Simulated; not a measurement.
# Bi2O6Al2, PBE: a self-consistent calculation at fixed positions

Program: an electronic-structure code (development build), plane waves with its own PAW datasets. The cell matches entry 4002369 of the Crystallography Open Database, at 0.974 times its volume per atom.

## Input

Lengths are in Å, energies in eV and positions fractional. Keys for the starting density, mixing and convergence are left out.

```yaml
crystal:
  lattice:
    - [2.664071, 4.614302, 0.0]
    - [-2.664071, 4.614302, 0.0]
    - [0.0, -3.076201, 4.425152]
  atoms:
    - { symbol: Bi, position: [0.0, 0.0, 0.0] }
    - { symbol: Bi, position: [0.5, 0.5, 0.5] }
    - { symbol: O, position: [0.4907, 0.4354, 0.8743] }
    - { symbol: O, position: [0.9482, 0.4907, 0.8743] }
    - { symbol: O, position: [0.4354, 0.9482, 0.8743] }
    - { symbol: O, position: [0.4482, 0.9354, 0.3743] }
    - { symbol: O, position: [0.9354, 0.9907, 0.3743] }
    - { symbol: O, position: [0.9907, 0.4482, 0.3743] }
    - { symbol: Al, position: [0.2222, 0.2222, 0.6666] }
    - { symbol: Al, position: [0.7222, 0.7222, 0.1666] }
kpoints:
  mp_grid: { grid: [4, 4, 4], shift: [0.0, 0.0, 0.5] }
magnetization:
  spin_polarized: false
scf:
  occupations: { method: fermi_dirac }
  lower_state_search: "off"
hamiltonian:
  pseudopotentials: { kind: paw }
  xc: pbe
total_charge: 2
basis:
  ecutwfc: 420
```

## Result

- Free energy: -29299.4778 eV per cell, -2929.9478 eV per atom (its zero depends on the PAW datasets)
- Energy extrapolated to zero smearing: -29299.3871 eV per cell
- Valence electrons: 70
- k-points at the start of the run: 10
- Spin: not polarised

Electrons near each atom are the smooth valence density's integral over a sphere (radii in Å: Bi 1.40, O 0.95, Al 1.40). The spheres may overlap, only waves up to 11 Å⁻¹ are summed, and the values aren't ionic charges.

| Atom | Electrons |
|---|---|
| Bi 1 | 12.51 |
| Bi 2 | 12.51 |
| O 3 | 5.67 |
| O 4 | 5.67 |
| O 5 | 5.67 |
| O 6 | 5.67 |
| O 7 | 5.67 |
| O 8 | 5.67 |
| Al 9 | 3.81 |
| Al 10 | 3.81 |

Long-wave Fourier components of the smooth valence density, as its integral over the cell times exp(-iG·r), in electrons:

| h k l | d, Å | Re | Im |
|---|---|---|---|
| 1 1 0 | 3.789 | 9.51 | -6.60 |
| 0 1 -1 | 3.789 | 9.51 | 6.60 |
| 1 0 -1 | 3.789 | 9.51 | 6.60 |
| 0 1 1 | 2.694 | 9.44 | -6.07 |
| 1 0 1 | 2.694 | 9.44 | -6.07 |
| 1 1 -2 | 2.694 | 9.44 | 6.07 |
| 1 2 -1 | 2.664 | 5.83 | 0.00 |
| 2 1 -1 | 2.664 | 5.83 | 0.00 |
| 1 -1 0 | 2.664 | 5.83 | 0.00 |
| 1 2 0 | 2.282 | 3.48 | -3.45 |
| 2 1 0 | 2.282 | -3.48 | 3.45 |
| 1 2 -2 | 2.282 | -3.48 | -3.45 |
| 1 -1 1 | 2.282 | 3.48 | -3.45 |
| 1 -1 -1 | 2.282 | -3.48 | -3.45 |

This state isn't known to be the ground state.
